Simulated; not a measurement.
# Mg2S4Si2Pt2La, r2SCAN: a self-consistent calculation at fixed positions

Program: an electronic-structure code (development build), plane waves with its own PAW datasets. The cell is a stack of two films. It was generated, and needn't be a real material.

## Input

Lengths are in Å, energies in eV and positions fractional. Keys for the starting density, mixing and convergence are left out.

```yaml
crystal:
  lattice:
    - [5.770549, -0.013624, 0.15767]
    - [0.01329, -5.662389, 0.004951]
    - [0.180467, -0.005809, 6.846172]
  atoms:
    - { symbol: Mg, position: [0.690588, 0.842511, 0.152747] }
    - { symbol: Mg, position: [0.181294, 0.307695, 0.408944] }
    - { symbol: S, position: [0.953528, 0.115339, 0.142668] }
    - { symbol: S, position: [0.49804, 0.048124, 0.403453] }
    - { symbol: S, position: [0.367288, 0.553867, 0.154976] }
    - { symbol: S, position: [0.874825, 0.685312, 0.408075] }
    - { symbol: Si, position: [0.383164, 0.458563, 0.599474] }
    - { symbol: Si, position: [0.402112, 0.095388, 0.831961] }
    - { symbol: Pt, position: [0.673898, 0.747799, 0.769678] }
    - { symbol: Pt, position: [0.120473, 0.722872, 0.705758] }
    - { symbol: La, position: [0.922743, 0.248569, 0.770083] }
kpoints:
  mp_grid: { grid: [3, 3, 3], shift: [0.5, 0.5, 0.0] }
magnetization:
  spin_polarized: false
scf:
  occupations: { method: fermi_dirac, width: 0.0248 }
  lower_state_search: "off"
hamiltonian:
  pseudopotentials: { kind: paw }
  xc: r2scan
basis:
  ecutwfc: 500
```

## Result

- Free energy: -40092.3442 eV per cell, -3644.7586 eV per atom (its zero depends on the PAW datasets)
- Energy extrapolated to zero smearing: -40092.3360 eV per cell
- Valence electrons: 99
- k-points at the start of the run: 14
- Spin: not polarised

Electrons near each atom are the smooth valence density's integral over a sphere (radii in Å: Mg 1.40, S 1.32, Si 1.40, Pt 1.40, La 1.40). The spheres may overlap, only waves up to 11 Å⁻¹ are summed, and the values aren't ionic charges.

| Atom | Electrons |
|---|---|
| Mg 1 | 9.59 |
| Mg 2 | 9.62 |
| S 3 | 5.43 |
| S 4 | 5.29 |
| S 5 | 5.15 |
| S 6 | 5.26 |
| Si 7 | 3.70 |
| Si 8 | 3.05 |
| Pt 9 | 17.02 |
| Pt 10 | 17.11 |
| La 11 | 8.30 |

Long-wave Fourier components of the smooth valence density, as its integral over the cell times exp(-iG·r), in electrons:

| h k l | d, Å | Re | Im |
|---|---|---|---|
| 0 0 1 | 6.839 | -7.08 | 18.2 |
| 1 0 0 | 5.764 | 7.25 | 4.65 |
| 0 1 0 | 5.662 | 0.28 | 21.1 |
| 1 0 1 | 4.529 | -7.04 | 20.0 |
| 0 1 1 | 4.365 | -11.6 | -0.54 |
| 0 1 -1 | 4.358 | 23.8 | 9.02 |
| 1 0 -1 | 4.295 | -3.01 | 5.28 |
| 1 1 0 | 4.049 | -18.5 | 5.16 |
| 1 -1 0 | 4.030 | 11.1 | 16.7 |
| 1 1 1 | 3.545 | 8.80 | 0.20 |
| 1 -1 1 | 3.529 | 12.4 | -0.11 |
| 1 1 -1 | 3.426 | 4.70 | -11.4 |
| 0 0 2 | 3.419 | -26.1 | -2.74 |
| 1 -1 -1 | 3.418 | -4.30 | 15.8 |

This state isn't known to be the ground state.
